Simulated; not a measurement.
# Ag2Ga2S4, r2SCAN: a self-consistent calculation at fixed positions

Program: an electronic-structure code (development build), plane waves with its own PAW datasets. The cell is a known structure type with other elements put in, at an estimated volume. It was generated, and needn't be a real material.

## Input

Lengths are in Å, energies in eV and positions fractional. Keys for the starting density, mixing and convergence are left out.

```yaml
crystal:
  lattice:
    - [0.0, 5.852356, 0.0]
    - [5.852356, 0.0, 0.0]
    - [2.926178, 2.926178, -5.314597]
  atoms:
    - { symbol: Ag, position: [0.0, 0.0, 0.0] }
    - { symbol: Ag, position: [0.75, 0.25, 0.5] }
    - { symbol: Ga, position: [0.5, 0.5, 0.0] }
    - { symbol: Ga, position: [0.25, 0.75, 0.5] }
    - { symbol: S, position: [0.375, 0.4133, 0.75] }
    - { symbol: S, position: [0.5867, 0.125, 0.25] }
    - { symbol: S, position: [0.875, 0.8367, 0.75] }
    - { symbol: S, position: [0.1633, 0.625, 0.25] }
kpoints:
  mp_grid: { grid: [4, 4, 4], shift: [0.0, 0.0, 0.5] }
magnetization:
  spin_polarized: false
scf:
  occupations: { method: fermi_dirac }
  lower_state_search: "off"
hamiltonian:
  pseudopotentials: { kind: paw }
  xc: r2scan
basis:
  ecutwfc: 500
```

## Result

- Free energy: -26416.6447 eV per cell, -3302.0806 eV per atom (its zero depends on the PAW datasets)
- Energy extrapolated to zero smearing: -26416.6447 eV per cell
- Valence electrons: 88
- k-points at the start of the run: 11
- Spin: not polarised

Electrons near each atom are the smooth valence density's integral over a sphere (radii in Å: Ag 1.40, Ga 1.40, S 1.32). The spheres may overlap, only waves up to 11 Å⁻¹ are summed, and the values aren't ionic charges.

| Atom | Electrons |
|---|---|
| Ag 1 | 17.99 |
| Ag 2 | 17.99 |
| Ga 3 | 12.15 |
| Ga 4 | 12.15 |
| S 5 | 5.38 |
| S 6 | 5.38 |
| S 7 | 5.38 |
| S 8 | 5.38 |

Long-wave Fourier components of the smooth valence density, as its integral over the cell times exp(-iG·r), in electrons:

| h k l | d, Å | Re | Im |
|---|---|---|---|
| 0 1 0 | 5.127 | 3.69 | -3.69 |
| 0 1 1 | 5.127 | 3.69 | 3.69 |
| 1 0 0 | 5.127 | 3.69 | 3.69 |
| 1 0 1 | 5.127 | 3.69 | -3.69 |
| 1 1 0 | 3.265 | 45.5 | 11.7 |
| 1 1 2 | 3.265 | 45.5 | -11.7 |
| 1 -1 1 | 3.265 | 45.5 | 11.7 |
| 1 -1 -1 | 3.265 | 45.5 | -11.7 |
| 0 1 2 | 3.031 | 4.70 | -4.70 |
| 0 1 -1 | 3.031 | 4.70 | 4.70 |
| 1 0 2 | 3.031 | 4.70 | 4.70 |
| 1 0 -1 | 3.031 | 4.70 | -4.70 |
| 0 2 1 | 2.926 | 33.3 | 0.00 |
| 2 0 1 | 2.926 | 33.3 | 0.00 |

This state isn't known to be the ground state.
